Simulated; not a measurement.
# Cu4S2O10, r2SCAN: a self-consistent calculation at fixed positions

Program: an electronic-structure code (development build), plane waves with its own PAW datasets. The cell matches entry 9009694 of the Crystallography Open Database, at 0.982 times its volume per atom.

## Input

Lengths are in Å, energies in eV and positions fractional. Keys for the starting density, mixing and convergence are left out.

```yaml
crystal:
  lattice:
    - [4.65644774, 3.14024475, 0.0]
    - [4.65644774, -3.14024475, 0.0]
    - [4.06151573, 0.0, -6.41476614]
  atoms:
    - { symbol: Cu, position: [0.5, 0.0, 0.0] }
    - { symbol: Cu, position: [0.0, 0.5, 0.0] }
    - { symbol: Cu, position: [0.0721, 0.0721, 0.7818] }
    - { symbol: Cu, position: [0.9279, 0.9279, 0.2182] }
    - { symbol: S, position: [0.6024, 0.6024, 0.6843] }
    - { symbol: S, position: [0.3976, 0.3976, 0.3157] }
    - { symbol: O, position: [0.7038, 0.7038, 0.7768] }
    - { symbol: O, position: [0.2962, 0.2962, 0.2232] }
    - { symbol: O, position: [0.2947, 0.2947, 0.5407] }
    - { symbol: O, position: [0.7053, 0.7053, 0.4593] }
    - { symbol: O, position: [0.1514, 0.1514, 0.9783] }
    - { symbol: O, position: [0.8486, 0.8486, 0.0217] }
    - { symbol: O, position: [0.6822, 0.301, 0.7502] }
    - { symbol: O, position: [0.699, 0.3178, 0.2498] }
    - { symbol: O, position: [0.3178, 0.699, 0.2498] }
    - { symbol: O, position: [0.301, 0.6822, 0.7502] }
kpoints:
  mp_grid: { grid: [4, 4, 3], shift: [0.0, 0.0, 0.5] }
magnetization:
  spin_polarized: false
scf:
  occupations: { method: fermi_dirac }
  lower_state_search: "off"
hamiltonian:
  pseudopotentials: { kind: paw }
  xc: r2scan
basis:
  ecutwfc: 500
```

## Result

- Free energy: -34012.8235 eV per cell, -2125.8015 eV per atom (its zero depends on the PAW datasets)
- Energy extrapolated to zero smearing: -34012.6949 eV per cell
- Valence electrons: 148
- k-points at the start of the run: 17
- Spin: not polarised

Electrons near each atom are the smooth valence density's integral over a sphere (radii in Å: Cu 1.40, S 1.32, O 0.95). The spheres may overlap, only waves up to 11 Å⁻¹ are summed, and the values aren't ionic charges.

| Atom | Electrons |
|---|---|
| Cu 1 | 18.98 |
| Cu 2 | 18.98 |
| Cu 3 | 19.00 |
| Cu 4 | 19.00 |
| S 5 | 10.45 |
| S 6 | 10.45 |
| O 7 | 5.98 |
| O 8 | 5.98 |
| O 9 | 6.05 |
| O 10 | 6.05 |
| O 11 | 5.74 |
| O 12 | 5.74 |
| O 13 | 5.99 |
| O 14 | 5.99 |
| O 15 | 5.99 |
| O 16 | 5.99 |

Long-wave Fourier components of the smooth valence density, as its integral over the cell times exp(-iG·r), in electrons:

| h k l | d, Å | Re | Im |
|---|---|---|---|
| 0 0 1 | 6.415 | 40.6 | 0.00 |
| 0 1 0 | 4.909 | 16.2 | 0.00 |
| 1 0 0 | 4.909 | 16.2 | 0.00 |
| 0 1 1 | 4.735 | 21.1 | 0.00 |
| 1 0 1 | 4.735 | 21.1 | 0.00 |
| 1 1 1 | 4.636 | 9.56 | 0.00 |
| 1 1 0 | 3.934 | -10.6 | 0.00 |
| 1 1 2 | 3.603 | -59.3 | 0.00 |
| 0 1 -1 | 3.390 | 10.0 | 0.00 |
| 1 0 -1 | 3.390 | 10.0 | 0.00 |
| 0 1 2 | 3.222 | -7.71 | 0.00 |
| 1 0 2 | 3.222 | -7.71 | 0.00 |
| 0 0 2 | 3.207 | -11.3 | 0.00 |
| 1 -1 0 | 3.140 | 18.9 | 0.00 |

This state isn't known to be the ground state.
